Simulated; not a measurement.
# AgS, PBE: a self-consistent calculation at fixed positions

Program: an electronic-structure code (development build), plane waves with its own PAW datasets. The cell is a known structure type with other elements put in, at an estimated volume. It was generated, and needn't be a real material.

## Input

Lengths are in Å, energies in eV and positions fractional. Keys for the starting density, mixing and convergence are left out.

```yaml
crystal:
  lattice:
    - [0.0, 2.623813, 2.623813]
    - [2.623813, 0.0, 2.623813]
    - [2.623813, 2.623813, 0.0]
  atoms:
    - { symbol: Ag, position: [0.5, 0.5, 0.5] }
    - { symbol: S, position: [0.0, 0.0, 0.0] }
kpoints:
  mp_grid: { grid: [6, 6, 6], shift: [0.0, 0.0, 0.0] }
magnetization:
  spin_polarized: false
scf:
  occupations: { method: tetrahedron }
  lower_state_search: "off"
hamiltonian:
  pseudopotentials: { kind: paw }
  xc: pbe
basis:
  ecutwfc: 420
```

## Result

- Free energy: -8492.4627 eV per cell, -4246.2313 eV per atom (its zero depends on the PAW datasets)
- Valence electrons: 25
- k-points at the start of the run: 16
- Spin: not polarised

Electrons near each atom are the smooth valence density's integral over a sphere (radii in Å: Ag 1.40, S 1.32). The spheres may overlap, only waves up to 11 Å⁻¹ are summed, and the values aren't ionic charges.

| Atom | Electrons |
|---|---|
| Ag 1 | 18.03 |
| S 2 | 5.26 |

Long-wave Fourier components of the smooth valence density, as its integral over the cell times exp(-iG·r), in electrons:

| h k l | d, Å | Re | Im |
|---|---|---|---|
| 0 0 1 | 3.030 | -10.0 | 0.00 |
| 0 1 0 | 3.030 | -10.0 | 0.00 |
| 1 0 0 | 3.030 | -10.0 | 0.00 |
| 1 1 1 | 3.030 | -10.0 | 0.00 |
| 0 1 1 | 2.624 | 13.3 | 0.00 |
| 1 0 1 | 2.624 | 13.3 | 0.00 |
| 1 1 0 | 2.624 | 13.3 | 0.00 |
| 1 2 1 | 1.855 | 8.03 | 0.00 |
| 2 1 1 | 1.855 | 8.03 | 0.00 |
| 0 1 -1 | 1.855 | 8.03 | 0.00 |
| 1 0 -1 | 1.855 | 8.03 | 0.00 |
| 1 1 2 | 1.855 | 8.03 | 0.00 |
| 1 -1 0 | 1.855 | 8.03 | 0.00 |
| 0 1 2 | 1.582 | -5.58 | 0.00 |

This state isn't known to be the ground state.
